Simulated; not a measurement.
# TlCs2C6Bi, a composed functional: a self-consistent calculation at fixed positions

Program: an electronic-structure code (development build), plane waves with its own PAW datasets. The cell is a known structure type with other elements put in, at an estimated volume. It was generated, and needn't be a real material.

## Input

Lengths are in Å, energies in eV and positions fractional. Keys for the starting density, mixing and convergence are left out.

```yaml
crystal:
  lattice:
    - [0.0, 4.76997, 4.76997]
    - [4.76997, 0.0, 4.76997]
    - [4.76997, 4.76997, 0.0]
  atoms:
    - { symbol: Tl, position: [0.5, 0.5, 0.5] }
    - { symbol: Cs, position: [0.25, 0.25, 0.25] }
    - { symbol: Cs, position: [0.75, 0.75, 0.75] }
    - { symbol: C, position: [0.77, 0.23, 0.23] }
    - { symbol: C, position: [0.23, 0.77, 0.23] }
    - { symbol: C, position: [0.23, 0.77, 0.77] }
    - { symbol: C, position: [0.77, 0.23, 0.77] }
    - { symbol: C, position: [0.23, 0.23, 0.77] }
    - { symbol: C, position: [0.77, 0.77, 0.23] }
    - { symbol: Bi, position: [0.0, 0.0, 0.0] }
kpoints:
  mp_grid: { grid: [3, 3, 3], shift: [0.0, 0.0, 0.0] }
magnetization:
  spin_polarized: false
scf:
  occupations: { method: fermi_dirac }
  lower_state_search: "off"
hamiltonian:
  pseudopotentials: { kind: paw }
  xc: { exchange: { b88: 0.82, rpbe: 0.18 }, correlation: lda }
basis:
  ecutwfc: 420
```

## Result

- Free energy: -37133.2824 eV per cell, -3713.3282 eV per atom (its zero depends on the PAW datasets)
- Energy extrapolated to zero smearing: -37133.0595 eV per cell
- Valence electrons: 70
- k-points at the start of the run: 4
- Spin: not polarised

Electrons near each atom are the smooth valence density's integral over a sphere (radii in Å: Tl 1.40, Cs 1.40, C 1.06, Bi 1.40). The spheres may overlap, only waves up to 11 Å⁻¹ are summed, and the values aren't ionic charges.

| Atom | Electrons |
|---|---|
| Tl 1 | 11.22 |
| Cs 2 | 6.74 |
| Cs 3 | 6.74 |
| C 4 | 3.31 |
| C 5 | 3.31 |
| C 6 | 3.31 |
| C 7 | 3.31 |
| C 8 | 3.31 |
| C 9 | 3.31 |
| Bi 10 | 13.31 |

Long-wave Fourier components of the smooth valence density, as its integral over the cell times exp(-iG·r), in electrons:

| h k l | d, Å | Re | Im |
|---|---|---|---|
| 0 0 1 | 5.508 | 4.05 | 0.00 |
| 0 1 0 | 5.508 | 4.05 | 0.00 |
| 1 0 0 | 5.508 | 4.05 | 0.00 |
| 1 1 1 | 5.508 | 4.05 | 0.00 |
| 0 1 1 | 4.770 | 16.4 | 0.00 |
| 1 0 1 | 4.770 | 16.4 | 0.00 |
| 1 1 0 | 4.770 | 16.4 | 0.00 |
| 1 2 1 | 3.373 | 19.1 | 0.00 |
| 2 1 1 | 3.373 | 19.1 | 0.00 |
| 0 1 -1 | 3.373 | 19.1 | 0.00 |
| 1 0 -1 | 3.373 | 19.1 | 0.00 |
| 1 1 2 | 3.373 | 19.1 | 0.00 |
| 1 -1 0 | 3.373 | 19.1 | 0.00 |
| 0 1 2 | 2.876 | 0.38 | 0.00 |

This state isn't known to be the ground state.
